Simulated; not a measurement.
# SiAg2S4Ba, a composed functional: a self-consistent calculation at fixed positions

Program: an electronic-structure code (development build), plane waves with its own PAW datasets. The cell is a known structure type with other elements put in, at an estimated volume. It was generated, and needn't be a real material.

## Input

Lengths are in Å, energies in eV and positions fractional. Keys for the starting density, mixing and convergence are left out.

```yaml
crystal:
  lattice:
    - [-3.449831, 3.449831, 4.050571]
    - [3.449831, -3.449831, 4.050571]
    - [3.449831, 3.449831, -4.050571]
  atoms:
    - { symbol: Si, position: [0.5, 0.5, 0.0] }
    - { symbol: Ag, position: [0.75, 0.25, 0.5] }
    - { symbol: Ag, position: [0.25, 0.75, 0.5] }
    - { symbol: S, position: [0.5323, 0.5323, 0.3766] }
    - { symbol: S, position: [0.4677, 0.8443, 0.0] }
    - { symbol: S, position: [0.1557, 0.1557, 0.6234] }
    - { symbol: S, position: [0.8443, 0.4677, 0.0] }
    - { symbol: Ba, position: [0.0, 0.0, 0.0] }
kpoints:
  mp_grid: { grid: [4, 4, 4], shift: [0.5, 0.5, 0.5] }
magnetization:
  spin_polarized: false
scf:
  occupations: { method: fermi_dirac }
  lower_state_search: "off"
hamiltonian:
  pseudopotentials: { kind: paw }
  xc: { exchange: rpbe, correlation: pbe }
basis:
  ecutwfc: 420
```

## Result

- Free energy: -25424.4463 eV per cell, -3178.0558 eV per atom (its zero depends on the PAW datasets)
- Energy extrapolated to zero smearing: -25424.4462 eV per cell
- Valence electrons: 76
- k-points at the start of the run: 11
- Spin: not polarised

Electrons near each atom are the smooth valence density's integral over a sphere (radii in Å: Si 1.40, Ag 1.40, S 1.32, Ba 1.40). The spheres may overlap, only waves up to 11 Å⁻¹ are summed, and the values aren't ionic charges.

| Atom | Electrons |
|---|---|
| Si 1 | 3.62 |
| Ag 2 | 17.98 |
| Ag 3 | 17.98 |
| S 4 | 5.39 |
| S 5 | 5.39 |
| S 6 | 5.39 |
| S 7 | 5.39 |
| Ba 8 | 7.33 |

Long-wave Fourier components of the smooth valence density, as its integral over the cell times exp(-iG·r), in electrons:

| h k l | d, Å | Re | Im |
|---|---|---|---|
| 0 1 0 | 5.253 | 0.20 | 0.00 |
| 0 1 -1 | 5.253 | 0.20 | 0.00 |
| 1 0 0 | 5.253 | 0.20 | 0.00 |
| 1 0 -1 | 5.253 | 0.20 | 0.00 |
| 0 0 1 | 4.879 | -21.0 | 0.00 |
| 1 -1 0 | 4.879 | -21.0 | 0.00 |
| 1 1 -1 | 4.051 | -28.8 | 0.00 |
| 1 -1 1 | 3.450 | 24.0 | 0.00 |
| 1 -1 -1 | 3.450 | 24.0 | 0.00 |
| 0 2 -1 | 3.116 | 30.0 | 8.96 |
| 1 1 0 | 3.116 | 30.0 | -8.96 |
| 1 1 -2 | 3.116 | 30.0 | -8.96 |
| 2 0 -1 | 3.116 | 30.0 | 8.96 |
| 0 1 1 | 2.884 | 3.84 | 5.41 |

This state isn't known to be the ground state.
